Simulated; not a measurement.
# Ag2Ga2Se4, PBE: a self-consistent calculation at fixed positions

Program: an electronic-structure code (development build), plane waves with its own PAW datasets. The cell matches entry 1509352 of the Crystallography Open Database, at 0.977 times its volume per atom.

## Input

Lengths are in Å, energies in eV and positions fractional. Keys for the starting density, mixing and convergence are left out.

```yaml
crystal:
  lattice:
    - [0.0, 5.946291, 0.0]
    - [5.946291, 0.0, 0.0]
    - [2.973146, 2.973146, -5.399901]
  atoms:
    - { symbol: Ag, position: [0.0, 0.0, 0.0] }
    - { symbol: Ag, position: [0.75, 0.25, 0.5] }
    - { symbol: Ga, position: [0.5, 0.5, 0.0] }
    - { symbol: Ga, position: [0.25, 0.75, 0.5] }
    - { symbol: Se, position: [0.375, 0.4133, 0.75] }
    - { symbol: Se, position: [0.5867, 0.125, 0.25] }
    - { symbol: Se, position: [0.875, 0.8367, 0.75] }
    - { symbol: Se, position: [0.1633, 0.625, 0.25] }
kpoints:
  mp_grid: { grid: [4, 4, 4], shift: [0.0, 0.0, 0.0] }
magnetization:
  spin_polarized: false
scf:
  occupations: { method: fermi_dirac }
  lower_state_search: "off"
hamiltonian:
  pseudopotentials: { kind: paw }
  xc: pbe
basis:
  ecutwfc: 420
```

## Result

- Free energy: -44626.8008 eV per cell, -5578.3501 eV per atom (its zero depends on the PAW datasets)
- Energy extrapolated to zero smearing: -44626.7993 eV per cell
- Valence electrons: 128
- k-points at the start of the run: 13
- Spin: not polarised

Electrons near each atom are the smooth valence density's integral over a sphere (radii in Å: Ag 1.40, Ga 1.40, Se 1.40). The spheres may overlap, only waves up to 11 Å⁻¹ are summed, and the values aren't ionic charges.

| Atom | Electrons |
|---|---|
| Ag 1 | 18.08 |
| Ag 2 | 18.08 |
| Ga 3 | 12.25 |
| Ga 4 | 12.25 |
| Se 5 | 15.15 |
| Se 6 | 15.15 |
| Se 7 | 15.15 |
| Se 8 | 15.15 |

Long-wave Fourier components of the smooth valence density, as its integral over the cell times exp(-iG·r), in electrons:

| h k l | d, Å | Re | Im |
|---|---|---|---|
| 0 1 0 | 5.209 | 0.55 | -0.55 |
| 0 1 1 | 5.209 | 0.55 | 0.55 |
| 1 0 0 | 5.209 | 0.55 | 0.55 |
| 1 0 1 | 5.209 | 0.55 | -0.55 |
| 1 1 0 | 3.317 | 46.0 | 45.0 |
| 1 1 2 | 3.317 | 46.0 | -45.0 |
| 1 -1 1 | 3.317 | 46.0 | 45.0 |
| 1 -1 -1 | 3.317 | 46.0 | -45.0 |
| 0 1 2 | 3.079 | 7.54 | -7.54 |
| 0 1 -1 | 3.079 | 7.54 | 7.54 |
| 1 0 2 | 3.079 | 7.54 | 7.54 |
| 1 0 -1 | 3.079 | 7.54 | -7.54 |
| 0 2 1 | 2.973 | 2.30 | 0.00 |
| 2 0 1 | 2.973 | 2.30 | 0.00 |

This state isn't known to be the ground state.
